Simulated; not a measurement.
# Si4Tb4Ir4, r2SCAN +U: a self-consistent calculation at fixed positions

Program: an electronic-structure code (development build), plane waves with its own PAW datasets. The cell is a known structure type with other elements put in, at an estimated volume. It was generated, and needn't be a real material.

## Input

Lengths are in Å, energies in eV and positions fractional. Keys for the starting density, mixing and convergence are left out.

```yaml
crystal:
  lattice:
    - [6.924852, 0.0, 0.0]
    - [0.0, 4.097873, 0.0]
    - [0.0, 0.0, 7.85818]
  atoms:
    - { symbol: Si, position: [0.7296, 0.25, 0.3745] }
    - { symbol: Si, position: [0.7704, 0.75, 0.8745] }
    - { symbol: Si, position: [0.2296, 0.25, 0.1255] }
    - { symbol: Si, position: [0.2704, 0.75, 0.6255] }
    - { symbol: Tb, position: [0.976, 0.25, 0.6723] }
    - { symbol: Tb, position: [0.524, 0.75, 0.1723] }
    - { symbol: Tb, position: [0.476, 0.25, 0.8277] }
    - { symbol: Tb, position: [0.024, 0.75, 0.3277] }
    - { symbol: Ir, position: [0.35432, 0.25, 0.43691] }
    - { symbol: Ir, position: [0.14568, 0.75, 0.93691] }
    - { symbol: Ir, position: [0.85432, 0.25, 0.06309] }
    - { symbol: Ir, position: [0.64568, 0.75, 0.56309] }
kpoints:
  mp_grid: { grid: [3, 5, 3], shift: [0.5, 0.5, 0.0] }
magnetization:
  spin_polarized: false
scf:
  occupations: { method: gaussian, width: 0.0445 }
hamiltonian:
  pseudopotentials: { kind: paw }
  xc: r2scan
  hubbard:
    projectors: all-electron-ortho-atomic
    sites:
      - { species: Ir, l: d, u_eff: 3.26 }
      - { species: Tb, l: f, u_eff: 2.24 }
basis:
  ecutwfc: 500
```

## Result

- Free energy: -90156.0024 eV per cell, -7513.0002 eV per atom (its zero depends on the PAW datasets)
- Energy extrapolated to zero smearing: -90156.0015 eV per cell
- Valence electrons: 160
- k-points at the start of the run: 23 (the crystal's symmetry wasn't imposed)
- Spin: not polarised

Electrons near each atom are the smooth valence density's integral over a sphere (radii in Å: Si 1.40, Tb 1.40, Ir 1.40). The spheres may overlap, only waves up to 11 Å⁻¹ are summed, and the values aren't ionic charges.

| Atom | Electrons |
|---|---|
| Si 1 | 3.53 |
| Si 2 | 3.53 |
| Si 3 | 3.53 |
| Si 4 | 3.53 |
| Tb 5 | 16.81 |
| Tb 6 | 16.81 |
| Tb 7 | 16.81 |
| Tb 8 | 16.81 |
| Ir 9 | 16.06 |
| Ir 10 | 16.06 |
| Ir 11 | 16.06 |
| Ir 12 | 16.06 |

Eigenvalues of the Hubbard occupation matrices (for one spin):

- Tb 5 4f: 0.02 0.03 0.04 1.00 1.00 1.00 1.00
- Tb 6 4f: 0.02 0.03 0.04 1.00 1.00 1.00 1.00
- Tb 7 4f: 0.02 0.03 0.04 1.00 1.00 1.00 1.00
- Tb 8 4f: 0.02 0.03 0.04 1.00 1.00 1.00 1.00
- Ir 9 5d: 0.77 0.78 0.82 0.84 0.87
- Ir 10 5d: 0.77 0.78 0.82 0.84 0.87
- Ir 11 5d: 0.77 0.78 0.82 0.84 0.87
- Ir 12 5d: 0.77 0.78 0.82 0.84 0.87

Long-wave Fourier components of the smooth valence density, as its integral over the cell times exp(-iG·r), in electrons:

| h k l | d, Å | Re | Im |
|---|---|---|---|
| 1 0 1 | 5.195 | 3.90 | 0.00 |
| 1 0 -1 | 5.195 | 3.90 | 0.00 |
| 0 0 2 | 3.929 | 3.99 | 0.00 |
| 0 1 1 | 3.634 | 23.4 | 0.00 |
| 0 1 -1 | 3.634 | -23.4 | 0.00 |
| 2 0 0 | 3.462 | 30.9 | 0.00 |
| 1 0 2 | 3.417 | 26.0 | 0.00 |
| 1 0 -2 | 3.417 | -26.0 | 0.00 |
| 1 1 1 | 3.217 | 24.4 | 0.00 |
| 1 1 -1 | 3.217 | 24.4 | 0.01 |
| 1 -1 1 | 3.217 | -24.4 | -0.01 |
| 1 -1 -1 | 3.217 | -24.4 | 0.00 |
| 2 0 1 | 3.168 | 2.35 | 0.00 |
| 2 0 -1 | 3.168 | -2.36 | 0.00 |

This state isn't known to be the ground state.
